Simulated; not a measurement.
# Ca2Zn4, r2SCAN: a self-consistent calculation at fixed positions

Program: an electronic-structure code (development build), plane waves with its own PAW datasets. The cell is a known structure type with other elements put in, at an estimated volume. It was generated, and needn't be a real material.

## Input

Lengths are in Å, energies in eV and positions fractional. Keys for the starting density, mixing and convergence are left out.

```yaml
crystal:
  lattice:
    - [-2.3227, 3.788542, 3.800693]
    - [4.645399, 0.0, 0.0]
    - [2.3227, 3.788542, -3.800693]
  atoms:
    - { symbol: Ca, position: [0.302, 0.052, 0.198] }
    - { symbol: Ca, position: [0.698, 0.948, 0.802] }
    - { symbol: Zn, position: [0.274, 0.335, 0.604] }
    - { symbol: Zn, position: [0.896, 0.335, 0.226] }
    - { symbol: Zn, position: [0.726, 0.665, 0.396] }
    - { symbol: Zn, position: [0.104, 0.665, 0.774] }
kpoints:
  mp_grid: { grid: [4, 5, 4], shift: [0.5, 0.5, 0.5] }
magnetization:
  spin_polarized: false
scf:
  occupations: { method: gaussian, width: 0.0588 }
  lower_state_search: "off"
hamiltonian:
  pseudopotentials: { kind: paw }
  xc: r2scan
basis:
  ecutwfc: 500
```

## Result

- Free energy: -16947.8445 eV per cell, -2824.6408 eV per atom (its zero depends on the PAW datasets)
- Energy extrapolated to zero smearing: -16947.8406 eV per cell
- Valence electrons: 68
- k-points at the start of the run: 26
- Spin: not polarised

Electrons near each atom are the smooth valence density's integral over a sphere (radii in Å: Ca 1.40, Zn 1.40). The spheres may overlap, only waves up to 11 Å⁻¹ are summed, and the values aren't ionic charges.

| Atom | Electrons |
|---|---|
| Ca 1 | 8.38 |
| Ca 2 | 8.38 |
| Zn 3 | 11.22 |
| Zn 4 | 11.22 |
| Zn 5 | 11.22 |
| Zn 6 | 11.22 |

Long-wave Fourier components of the smooth valence density, as its integral over the cell times exp(-iG·r), in electrons:

| h k l | d, Å | Re | Im |
|---|---|---|---|
| 1 0 0 | 5.366 | 8.59 | 0.00 |
| 0 0 1 | 5.366 | -8.59 | 0.00 |
| 0 1 0 | 3.964 | -6.83 | 0.00 |
| 1 -1 -1 | 3.964 | -6.81 | 0.00 |
| 1 0 -1 | 3.801 | -7.74 | 0.00 |
| 1 0 1 | 3.788 | 14.2 | 0.00 |
| 0 1 -1 | 2.742 | 16.7 | 0.00 |
| 1 1 0 | 2.742 | -16.7 | 0.00 |
| 1 -1 -2 | 2.742 | 16.7 | 0.00 |
| 2 -1 -1 | 2.742 | -16.7 | 0.00 |
| 0 1 2 | 2.739 | -21.4 | 0.00 |
| 1 1 1 | 2.739 | -21.4 | 0.00 |
| 1 -1 1 | 2.739 | -21.4 | 0.00 |
| 2 -1 0 | 2.739 | -21.4 | 0.00 |

This state isn't known to be the ground state.
